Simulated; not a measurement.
# HF6N2, r2SCAN: a self-consistent calculation at fixed positions

Program: an electronic-structure code (development build), plane waves with its own PAW datasets. The cell is a known structure type with other elements put in, then strained and with its atoms displaced. It was generated, and needn't be a real material.

## Input

Lengths are in Å, energies in eV and positions fractional. Keys for the starting density, mixing and convergence are left out.

```yaml
crystal:
  lattice:
    - [5.662955, -0.000384, -0.000861]
    - [-2.831809, 4.904064, 0.000611]
    - [-0.000713, 0.000173, 4.689092]
  atoms:
    - { symbol: H, position: [0.004026, 0.992589, 0.997673] }
    - { symbol: F, position: [0.144089, 0.867795, 0.210592] }
    - { symbol: F, position: [0.130028, 0.269688, 0.203227] }
    - { symbol: F, position: [0.72653, 0.866145, 0.201279] }
    - { symbol: F, position: [0.859683, 0.135184, 0.79462] }
    - { symbol: F, position: [0.274748, 0.143733, 0.796936] }
    - { symbol: F, position: [0.861105, 0.717366, 0.805557] }
    - { symbol: "N", position: [0.338001, 0.664844, 0.239037] }
    - { symbol: "N", position: [0.678015, 0.337756, 0.75126] }
kpoints:
  mp_grid: { grid: [4, 4, 4], shift: [0.0, 0.0, 0.5] }
magnetization:
  spin_polarized: false
scf:
  occupations: { method: fermi_dirac }
  lower_state_search: "off"
hamiltonian:
  pseudopotentials: { kind: paw }
  xc: r2scan
basis:
  ecutwfc: 500
```

## Result

- Free energy: -5617.4923 eV per cell, -624.1658 eV per atom (its zero depends on the PAW datasets)
- Energy extrapolated to zero smearing: -5617.4039 eV per cell
- Valence electrons: 53
- k-points at the start of the run: 32
- Spin: not polarised

Electrons near each atom are the smooth valence density's integral over a sphere (radii in Å: H 0.66, F 0.96, N 1.02). The spheres may overlap, only waves up to 11 Å⁻¹ are summed, and the values aren't ionic charges.

| Atom | Electrons |
|---|---|
| H 1 | 0.34 |
| F 2 | 6.48 |
| F 3 | 6.47 |
| F 4 | 6.48 |
| F 5 | 6.47 |
| F 6 | 6.48 |
| F 7 | 6.48 |
| N 8 | 3.86 |
| N 9 | 3.87 |

Long-wave Fourier components of the smooth valence density, as its integral over the cell times exp(-iG·r), in electrons:

| h k l | d, Å | Re | Im |
|---|---|---|---|
| 1 -1 0 | 4.904 | 11.0 | 0.23 |
| 1 0 0 | 4.904 | 11.3 | 0.28 |
| 0 1 0 | 4.904 | 11.1 | -0.37 |
| 0 0 1 | 4.689 | 11.8 | -0.14 |
| 1 -1 -1 | 3.390 | -6.96 | 0.28 |
| 1 0 -1 | 3.389 | 15.4 | 0.28 |
| 0 1 1 | 3.389 | 15.1 | -0.52 |
| 0 1 -1 | 3.389 | -7.51 | 1.09 |
| 1 -1 1 | 3.389 | 15.5 | 0.04 |
| 1 0 1 | 3.389 | -7.45 | 0.28 |
| 2 -1 0 | 2.832 | -1.71 | -0.48 |
| 1 -2 0 | 2.832 | -1.68 | 0.78 |
| 1 1 0 | 2.831 | -1.55 | -0.82 |
| 2 -2 0 | 2.452 | -14.4 | 0.17 |

This state isn't known to be the ground state.
